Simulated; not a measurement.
# In3Lu9N3, PBEsol: a self-consistent calculation at fixed positions

Program: an electronic-structure code (development build), plane waves with its own PAW datasets. The cell is a slab in vacuum. It was generated, and needn't be a real material.

## Input

Lengths are in Å, energies in eV and positions fractional. Keys for the starting density, mixing and convergence are left out.

```yaml
crystal:
  lattice:
    - [4.673989, 0.0, 0.0]
    - [-0.017534, 4.690439, 0.0]
    - [0.0, 0.0, 26.19485622]
  atoms:
    - { symbol: In, position: [0.983627, 0.995982, 0.27300748] }
    - { symbol: In, position: [0.996351, 0.987467, 0.45256689] }
    - { symbol: In, position: [0.013956, 0.016075, 0.63669164] }
    - { symbol: Lu, position: [0.981458, 0.461268, 0.35657486] }
    - { symbol: Lu, position: [0.975474, 0.519781, 0.53999575] }
    - { symbol: Lu, position: [0.028484, 0.530272, 0.72275174] }
    - { symbol: Lu, position: [0.514592, 0.528487, 0.28238486] }
    - { symbol: Lu, position: [0.485791, 0.510241, 0.45271897] }
    - { symbol: Lu, position: [0.519343, 0.49264, 0.63889225] }
    - { symbol: Lu, position: [0.478346, 0.014635, 0.36842363] }
    - { symbol: Lu, position: [0.53214, 0.994695, 0.53728974] }
    - { symbol: Lu, position: [0.524061, 0.02344, 0.72278605] }
    - { symbol: "N", position: [0.501322, 0.490425, 0.36121903] }
    - { symbol: "N", position: [0.469783, 0.503354, 0.54633235] }
    - { symbol: "N", position: [0.536066, 0.509894, 0.72699252] }
kpoints:
  mp_grid: { grid: [4, 4, 1], shift: [0.5, 0.0, 0.0] }
magnetization:
  spin_polarized: false
scf:
  occupations: { method: fermi_dirac }
hamiltonian:
  pseudopotentials: { kind: paw }
  xc: pbesol
basis:
  ecutwfc: 420
efield:
  axis: 3
  dipole_correction: true
```

## Result

- Free energy: -149225.7913 eV per cell, -9948.3861 eV per atom (its zero depends on the PAW datasets)
- Energy extrapolated to zero smearing: -149225.6648 eV per cell
- Valence electrons: 279
- k-points at the start of the run: 8
- Spin: not polarised

Electrons near each atom are the smooth valence density's integral over a sphere (radii in Å: In 1.40, Lu 1.40, N 1.02). The spheres may overlap, only waves up to 11 Å⁻¹ are summed, and the values aren't ionic charges.

| Atom | Electrons |
|---|---|
| In 1 | 11.49 |
| In 2 | 11.62 |
| In 3 | 11.57 |
| Lu 4 | 23.08 |
| Lu 5 | 23.00 |
| Lu 6 | 22.95 |
| Lu 7 | 23.07 |
| Lu 8 | 23.00 |
| Lu 9 | 22.98 |
| Lu 10 | 23.05 |
| Lu 11 | 23.00 |
| Lu 12 | 22.95 |
| N 13 | 4.98 |
| N 14 | 4.82 |
| N 15 | 4.82 |

Long-wave Fourier components of the smooth valence density, as its integral over the cell times exp(-iG·r), in electrons:

| h k l | d, Å | Re | Im |
|---|---|---|---|
| 0 0 1 | 26.195 | -165 | 6.33 |
| 0 0 2 | 13.097 | -21.7 | 7.13 |
| 0 0 3 | 8.732 | 58.1 | -16.5 |
| 0 0 4 | 6.549 | 24.9 | -5.92 |
| 0 0 5 | 5.239 | -50.1 | 38.4 |
| 0 1 0 | 4.690 | -43.7 | 1.41 |
| 1 0 0 | 4.674 | -44.3 | 9.62 |
| 0 1 1 | 4.617 | 23.9 | 2.54 |
| 0 1 -1 | 4.617 | 26.9 | -3.38 |
| 1 0 1 | 4.601 | 27.1 | -3.80 |
| 1 0 -1 | 4.601 | 28.9 | -8.35 |
| 0 1 2 | 4.416 | 11.0 | 1.86 |
| 0 1 -2 | 4.416 | 2.40 | 1.52 |
| 1 0 2 | 4.402 | 5.54 | -1.98 |

This state isn't known to be the ground state.
